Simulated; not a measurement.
# ClLuO4Bi2, PBEsol: a self-consistent calculation at fixed positions

Program: an electronic-structure code (development build), plane waves with its own PAW datasets. The cell is a known structure type with other elements put in, at an estimated volume, with no exact symmetry. It was generated, and needn't be a real material.

## Input

Lengths are in Å, energies in eV and positions fractional. Keys for the starting density, mixing and convergence are left out.

```yaml
crystal:
  lattice:
    - [3.85588439, 0.00678468, 0.00277875]
    - [0.00678468, 3.88209354, 0.00085515]
    - [0.00643547, 0.00198114, 8.95590612]
  atoms:
    - { symbol: Cl, position: [0.005289, 0.937079, 0.487842] }
    - { symbol: Lu, position: [0.016239, 0.997164, 0.013488] }
    - { symbol: O, position: [0.497036, 0.015202, 0.852453] }
    - { symbol: O, position: [0.091398, 0.516866, 0.862156] }
    - { symbol: O, position: [0.576587, 0.974712, 0.146659] }
    - { symbol: O, position: [0.992866, 0.502367, 0.14292] }
    - { symbol: Bi, position: [0.536701, 0.540266, 0.732287] }
    - { symbol: Bi, position: [0.473257, 0.47113, 0.284908] }
kpoints:
  mp_grid: { grid: [5, 5, 2], shift: [0.5, 0.5, 0.5] }
magnetization:
  spin_polarized: false
scf:
  occupations: { method: fermi_dirac }
  lower_state_search: "off"
hamiltonian:
  pseudopotentials: { kind: paw }
  xc: pbesol
basis:
  ecutwfc: 420
```

## Result

- Free energy: -42404.7857 eV per cell, -5300.5982 eV per atom (its zero depends on the PAW datasets)
- Energy extrapolated to zero smearing: -42404.7857 eV per cell
- Valence electrons: 86
- k-points at the start of the run: 25
- Spin: not polarised

Electrons near each atom are the smooth valence density's integral over a sphere (radii in Å: Cl 1.28, Lu 1.40, O 0.95, Bi 1.40). The spheres may overlap, only waves up to 11 Å⁻¹ are summed, and the values aren't ionic charges.

| Atom | Electrons |
|---|---|
| Cl 1 | 6.15 |
| Lu 2 | 23.10 |
| O 3 | 5.66 |
| O 4 | 5.68 |
| O 5 | 5.67 |
| O 6 | 5.66 |
| Bi 7 | 12.82 |
| Bi 8 | 12.63 |

Long-wave Fourier components of the smooth valence density, as its integral over the cell times exp(-iG·r), in electrons:

| h k l | d, Å | Re | Im |
|---|---|---|---|
| 0 0 1 | 8.956 | 27.1 | -2.32 |
| 0 0 2 | 4.478 | 0.23 | -0.45 |
| 0 1 0 | 3.882 | 4.73 | 3.77 |
| 1 0 0 | 3.856 | 4.75 | -1.79 |
| 0 1 1 | 3.562 | 14.4 | -2.42 |
| 0 1 -1 | 3.561 | 20.5 | 1.11 |
| 1 0 1 | 3.543 | 17.9 | -5.12 |
| 1 0 -1 | 3.540 | 17.1 | 1.14 |
| 0 0 3 | 2.985 | 4.32 | -6.03 |
| 0 1 2 | 2.934 | 34.7 | -3.08 |
| 0 1 -2 | 2.933 | 31.6 | 4.75 |
| 1 0 2 | 2.924 | 40.1 | -7.58 |
| 1 0 -2 | 2.920 | 29.3 | 2.33 |
| 1 1 0 | 2.740 | 16.3 | 3.05 |

This state isn't known to be the ground state.
